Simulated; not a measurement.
# Sr2Ag2As2, BLYP: a self-consistent calculation at fixed positions

Program: an electronic-structure code (development build), plane waves with its own PAW datasets. The cell is a slab in vacuum. It was generated, and needn't be a real material.

## Input

Lengths are in Å, energies in eV and positions fractional. Keys for the starting density, mixing and convergence are left out.

```yaml
crystal:
  lattice:
    - [7.917952, 0.0, 0.0]
    - [-0.021475, -8.3977, 0.0]
    - [0.0, 0.0, 17.7197213]
  atoms:
    - { symbol: Sr, position: [0.301502, 0.967744, 0.47969152] }
    - { symbol: Sr, position: [0.209634, 0.487866, 0.50356615] }
    - { symbol: Ag, position: [0.612845, 0.748374, 0.49116439] }
    - { symbol: Ag, position: [0.919266, 0.251513, 0.49376006] }
    - { symbol: As, position: [0.594065, 0.291189, 0.52030848] }
    - { symbol: As, position: [0.898112, 0.768686, 0.50179664] }
kpoints:
  mp_grid: { grid: [3, 2, 1], shift: [0.0, 0.5, 0.0] }
magnetization:
  spin_polarized: false
scf:
  occupations: { method: fermi_dirac, width: 0.0104 }
  lower_state_search: "off"
hamiltonian:
  pseudopotentials: { kind: paw }
  xc: blyp
efield:
  axis: 3
  dipole_correction: true
basis:
  ecutwfc: 420
```

## Result

- Free energy: -32055.8970 eV per cell, -5342.6495 eV per atom (its zero depends on the PAW datasets)
- Energy extrapolated to zero smearing: -32055.8953 eV per cell
- Valence electrons: 88
- k-points at the start of the run: 3
- Spin: not polarised

Electrons near each atom are the smooth valence density's integral over a sphere (radii in Å: Sr 1.40, Ag 1.40, As 1.40). The spheres may overlap, only waves up to 11 Å⁻¹ are summed, and the values aren't ionic charges.

| Atom | Electrons |
|---|---|
| Sr 1 | 7.92 |
| Sr 2 | 7.93 |
| Ag 3 | 18.09 |
| Ag 4 | 17.92 |
| As 5 | 13.70 |
| As 6 | 13.92 |

Long-wave Fourier components of the smooth valence density, as its integral over the cell times exp(-iG·r), in electrons:

| h k l | d, Å | Re | Im |
|---|---|---|---|
| 0 0 1 | 17.720 | -86.2 | -0.70 |
| 0 0 2 | 8.860 | 81.2 | 1.31 |
| 0 1 0 | 8.398 | -2.51 | 1.45 |
| 1 0 0 | 7.918 | 1.10 | 20.8 |
| 0 1 1 | 7.589 | 4.60 | -3.09 |
| 0 1 -1 | 7.589 | 0.41 | 0.10 |
| 1 0 1 | 7.229 | -2.13 | -21.5 |
| 1 0 -1 | 7.229 | -0.30 | -19.7 |
| 0 1 2 | 6.095 | -6.44 | 4.64 |
| 0 1 -2 | 6.095 | 1.48 | -1.38 |
| 0 0 3 | 5.907 | -74.1 | -1.78 |
| 1 0 2 | 5.904 | 3.22 | 21.6 |
| 1 0 -2 | 5.904 | -0.16 | 18.3 |
| 1 -1 0 | 5.768 | 2.66 | 5.81 |

This state isn't known to be the ground state.
